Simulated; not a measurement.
# Hg6Si2O7, PBE: a self-consistent calculation at fixed positions

Program: an electronic-structure code (development build), plane waves with its own PAW datasets. The cell is a slab in vacuum. It was generated, and needn't be a real material.

## Input

Lengths are in Å, energies in eV and positions fractional. Keys for the starting density, mixing and convergence are left out.

```yaml
crystal:
  lattice:
    - [6.956874, 0.0, 0.0]
    - [2.85703, 6.366115, 0.0]
    - [0.0, 0.0, 21.9434292]
  atoms:
    - { symbol: Hg, position: [0.207737, 0.238321, 0.51790716] }
    - { symbol: Hg, position: [0.016056, 0.011667, 0.54246462] }
    - { symbol: Hg, position: [0.363733, 0.899944, 0.39049676] }
    - { symbol: Hg, position: [0.188222, 0.685475, 0.42845566] }
    - { symbol: Hg, position: [0.708579, 0.17285, 0.42098147] }
    - { symbol: Hg, position: [0.875568, 0.391448, 0.39058548] }
    - { symbol: Si, position: [0.755513, 0.737217, 0.50714794] }
    - { symbol: Si, position: [0.518172, 0.482, 0.56477346] }
    - { symbol: O, position: [0.391822, 0.416272, 0.50094163] }
    - { symbol: O, position: [0.851858, 0.837451, 0.56064963] }
    - { symbol: O, position: [0.662973, 0.309369, 0.5916352] }
    - { symbol: O, position: [0.912145, 0.612861, 0.46298596] }
    - { symbol: O, position: [0.593314, 0.94113, 0.46762759] }
    - { symbol: O, position: [0.32018, 0.644509, 0.60950324] }
    - { symbol: O, position: [0.628319, 0.629911, 0.53054802] }
kpoints:
  mp_grid: { grid: [3, 3, 1], shift: [0.0, 0.5, 0.0] }
magnetization:
  spin_polarized: false
scf:
  occupations: { method: fermi_dirac }
hamiltonian:
  pseudopotentials: { kind: paw }
  xc: pbe
basis:
  ecutwfc: 420
```

## Result

- Free energy: -88116.2311 eV per cell, -5874.4154 eV per atom (its zero depends on the PAW datasets)
- Energy extrapolated to zero smearing: -88116.0968 eV per cell
- Valence electrons: 170
- k-points at the start of the run: 5
- Spin: not polarised

Electrons near each atom are the smooth valence density's integral over a sphere (radii in Å: Hg 1.40, Si 1.40, O 0.95). The spheres may overlap, only waves up to 11 Å⁻¹ are summed, and the values aren't ionic charges.

| Atom | Electrons |
|---|---|
| Hg 1 | 18.59 |
| Hg 2 | 18.64 |
| Hg 3 | 18.58 |
| Hg 4 | 18.59 |
| Hg 5 | 18.61 |
| Hg 6 | 18.65 |
| Si 7 | 8.89 |
| Si 8 | 7.67 |
| O 9 | 5.63 |
| O 10 | 5.75 |
| O 11 | 5.95 |
| O 12 | 5.93 |
| O 13 | 5.70 |
| O 14 | 5.52 |
| O 15 | 6.06 |

Long-wave Fourier components of the smooth valence density, as its integral over the cell times exp(-iG·r), in electrons:

| h k l | d, Å | Re | Im |
|---|---|---|---|
| 0 0 1 | 21.943 | -151 | -25.8 |
| 0 0 2 | 10.972 | 101 | 38.9 |
| 0 0 3 | 7.314 | -40.6 | -33.4 |
| 0 1 0 | 6.366 | 7.40 | -5.46 |
| 1 0 0 | 6.347 | 12.4 | -4.83 |
| 0 1 1 | 6.114 | -7.33 | 4.77 |
| 0 1 -1 | 6.114 | -7.64 | 6.30 |
| 1 0 1 | 6.097 | -10.4 | 4.85 |
| 1 0 -1 | 6.097 | -14.3 | 5.23 |
| 1 1 0 | 5.849 | 22.1 | -10.2 |
| 1 1 1 | 5.652 | -28.8 | 7.91 |
| 1 1 -1 | 5.652 | -6.14 | 3.20 |
| 0 1 2 | 5.506 | 6.06 | -5.90 |
| 0 1 -2 | 5.506 | 8.92 | -5.56 |

This state isn't known to be the ground state.
